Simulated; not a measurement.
# LiSr7F16, r2SCAN: a self-consistent calculation at fixed positions

Program: an electronic-structure code (development build), plane waves with its own PAW datasets. The cell is a crystal's, with a point defect. It was generated, and needn't be a real material.

## Input

Lengths are in Å, energies in eV and positions fractional. Keys for the starting density, mixing and convergence are left out.

```yaml
crystal:
  lattice:
    - [0.0, 5.88093581, 5.88093581]
    - [5.88093581, 0.0, 5.88093581]
    - [5.88093581, 5.88093581, 0.0]
  atoms:
    - { symbol: Li, position: [0.0, 0.0, 0.0] }
    - { symbol: Sr, position: [0.0, 0.0, 0.5] }
    - { symbol: Sr, position: [0.0, 0.5, 0.0] }
    - { symbol: Sr, position: [0.0, 0.5, 0.5] }
    - { symbol: Sr, position: [0.5, 0.0, 0.0] }
    - { symbol: Sr, position: [0.5, 0.0, 0.5] }
    - { symbol: Sr, position: [0.5, 0.5, 0.0] }
    - { symbol: Sr, position: [0.5, 0.5, 0.5] }
    - { symbol: F, position: [0.130171437, 0.130171437, 0.130171437], spin: 0.125 }
    - { symbol: F, position: [0.130171437, 0.130171437, 0.609485689], spin: 0.125 }
    - { symbol: F, position: [0.130171437, 0.609485689, 0.130171437], spin: 0.125 }
    - { symbol: F, position: [0.125, 0.625, 0.625] }
    - { symbol: F, position: [0.609485689, 0.130171437, 0.130171437], spin: 0.125 }
    - { symbol: F, position: [0.625, 0.125, 0.625] }
    - { symbol: F, position: [0.625, 0.625, 0.125] }
    - { symbol: F, position: [0.625, 0.625, 0.625] }
    - { symbol: F, position: [0.375, 0.375, 0.375] }
    - { symbol: F, position: [0.375, 0.375, 0.875] }
    - { symbol: F, position: [0.375, 0.875, 0.375] }
    - { symbol: F, position: [0.390514311, 0.869828563, 0.869828563], spin: 0.125 }
    - { symbol: F, position: [0.875, 0.375, 0.375] }
    - { symbol: F, position: [0.869828563, 0.390514311, 0.869828563], spin: 0.125 }
    - { symbol: F, position: [0.869828563, 0.869828563, 0.390514311], spin: 0.125 }
    - { symbol: F, position: [0.869828563, 0.869828563, 0.869828563], spin: 0.125 }
kpoints:
  mp_grid: { grid: [3, 3, 3], shift: [0.0, 0.0, 0.0] }
magnetization:
  spin_polarized: true
scf:
  occupations: { method: fermi_dirac }
hamiltonian:
  pseudopotentials: { kind: paw }
  xc: r2scan
basis:
  ecutwfc: 500
```

## Result

- Free energy: -38094.0665 eV per cell, -1587.2528 eV per atom (its zero depends on the PAW datasets)
- Energy extrapolated to zero smearing: -38093.8631 eV per cell
- Valence electrons: 185
- k-points at the start of the run: 4
- Spin: collinear, with every site's spin moment under 0.01 μB

Electrons near each atom are the smooth valence density's integral over a sphere (radii in Å: Li 1.40, Sr 1.40, F 0.96). The spheres may overlap, only waves up to 11 Å⁻¹ are summed, and the values aren't ionic charges.

| Atom | Electrons |
|---|---|
| Li 1 | 2.16 |
| Sr 2 | 8.02 |
| Sr 3 | 8.02 |
| Sr 4 | 8.02 |
| Sr 5 | 8.02 |
| Sr 6 | 8.02 |
| Sr 7 | 8.02 |
| Sr 8 | 8.01 |
| F 9 | 6.70 |
| F 10 | 6.70 |
| F 11 | 6.70 |
| F 12 | 6.73 |
| F 13 | 6.70 |
| F 14 | 6.73 |
| F 15 | 6.73 |
| F 16 | 6.73 |
| F 17 | 6.73 |
| F 18 | 6.73 |
| F 19 | 6.73 |
| F 20 | 6.70 |
| F 21 | 6.73 |
| F 22 | 6.70 |
| F 23 | 6.70 |
| F 24 | 6.70 |

Long-wave Fourier components of the smooth valence density, as its integral over the cell times exp(-iG·r), in electrons:

| h k l | d, Å | Re | Im |
|---|---|---|---|
| 0 0 1 | 6.791 | -7.51 | 0.00 |
| 0 1 0 | 6.791 | -7.51 | 0.00 |
| 1 0 0 | 6.791 | -7.51 | 0.00 |
| 1 1 1 | 6.791 | -7.51 | 0.00 |
| 0 1 1 | 5.881 | -8.87 | 0.00 |
| 1 0 1 | 5.881 | -8.87 | 0.00 |
| 1 1 0 | 5.881 | -8.87 | 0.00 |
| 0 1 -1 | 4.158 | -4.06 | 0.00 |
| 1 0 -1 | 4.158 | -4.06 | 0.00 |
| 1 1 2 | 4.158 | -4.06 | 0.00 |
| 1 -1 0 | 4.158 | -4.06 | 0.00 |
| 1 2 1 | 4.158 | -4.06 | 0.00 |
| 2 1 1 | 4.158 | -4.06 | 0.00 |
| 0 1 2 | 3.546 | -4.01 | 0.00 |

This state isn't known to be the ground state.
